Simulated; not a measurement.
# BeSMg2Mo2N4, PBE: a self-consistent calculation at fixed positions

Program: an electronic-structure code (development build), plane waves with its own PAW datasets. The cell is a stack of two films. It was generated, and needn't be a real material.

## Input

Lengths are in Å, energies in eV and positions fractional. Keys for the starting density, mixing and convergence are left out.

```yaml
crystal:
  lattice:
    - [3.096074, 0.015318, -0.014894]
    - [-1.5613, -2.682696, 0.003943]
    - [-0.05995, 0.016283, 12.399773]
  atoms:
    - { symbol: Be, position: [0.986268, 0.83313, 0.102967] }
    - { symbol: S, position: [0.68516, 0.245647, 0.15485] }
    - { symbol: Mg, position: [0.42043, 0.275585, 0.687092] }
    - { symbol: Mg, position: [0.302977, 0.260692, 0.343797] }
    - { symbol: Mo, position: [0.972738, 0.495842, 0.528288] }
    - { symbol: Mo, position: [0.730571, 0.889604, 0.876143] }
    - { symbol: "N", position: [0.050139, 0.539708, 0.803013] }
    - { symbol: "N", position: [0.685482, 0.942859, 0.455865] }
    - { symbol: "N", position: [0.005486, 0.571749, 0.955261] }
    - { symbol: "N", position: [0.660506, 0.928832, 0.5952] }
kpoints:
  mp_grid: { grid: [7, 7, 2], shift: [0.0, 0.5, 0.5] }
magnetization:
  spin_polarized: false
scf:
  occupations: { method: fermi_dirac }
  lower_state_search: "off"
hamiltonian:
  pseudopotentials: { kind: paw }
  xc: pbe
basis:
  ecutwfc: 420
```

## Result

- Free energy: -16286.2312 eV per cell, -1628.6231 eV per atom (its zero depends on the PAW datasets)
- Energy extrapolated to zero smearing: -16286.1838 eV per cell
- Valence electrons: 76
- k-points at the start of the run: 49
- Spin: not polarised

Electrons near each atom are the smooth valence density's integral over a sphere (radii in Å: Be 1.31, S 1.32, Mg 1.40, Mo 1.40, N 1.02). The spheres may overlap, only waves up to 11 Å⁻¹ are summed, and the values aren't ionic charges.

| Atom | Electrons |
|---|---|
| Be 1 | 3.27 |
| S 2 | 5.84 |
| Mg 3 | 9.96 |
| Mg 4 | 9.23 |
| Mo 5 | 14.59 |
| Mo 6 | 13.71 |
| N 7 | 5.20 |
| N 8 | 5.39 |
| N 9 | 5.07 |
| N 10 | 5.52 |

Long-wave Fourier components of the smooth valence density, as its integral over the cell times exp(-iG·r), in electrons:

| h k l | d, Å | Re | Im |
|---|---|---|---|
| 0 0 1 | 12.399 | -10.5 | 14.2 |
| 0 0 2 | 6.200 | 6.07 | 6.95 |
| 0 0 3 | 4.133 | -6.78 | 7.45 |
| 0 0 4 | 3.100 | -8.46 | -0.58 |
| 1 -1 0 | 2.691 | -0.86 | 1.65 |
| 0 1 0 | 2.675 | -3.04 | -6.46 |
| 1 0 0 | 2.668 | 0.54 | 4.89 |
| 1 -1 -1 | 2.634 | 1.87 | 3.19 |
| 1 -1 1 | 2.626 | -2.15 | -1.93 |
| 0 1 -1 | 2.616 | 7.89 | 9.19 |
| 1 0 -1 | 2.614 | 7.85 | 3.74 |
| 0 1 1 | 2.613 | -2.91 | 6.82 |
| 1 0 1 | 2.603 | -2.66 | 4.49 |
| 0 0 5 | 2.480 | -9.81 | 6.43 |

This state isn't known to be the ground state.
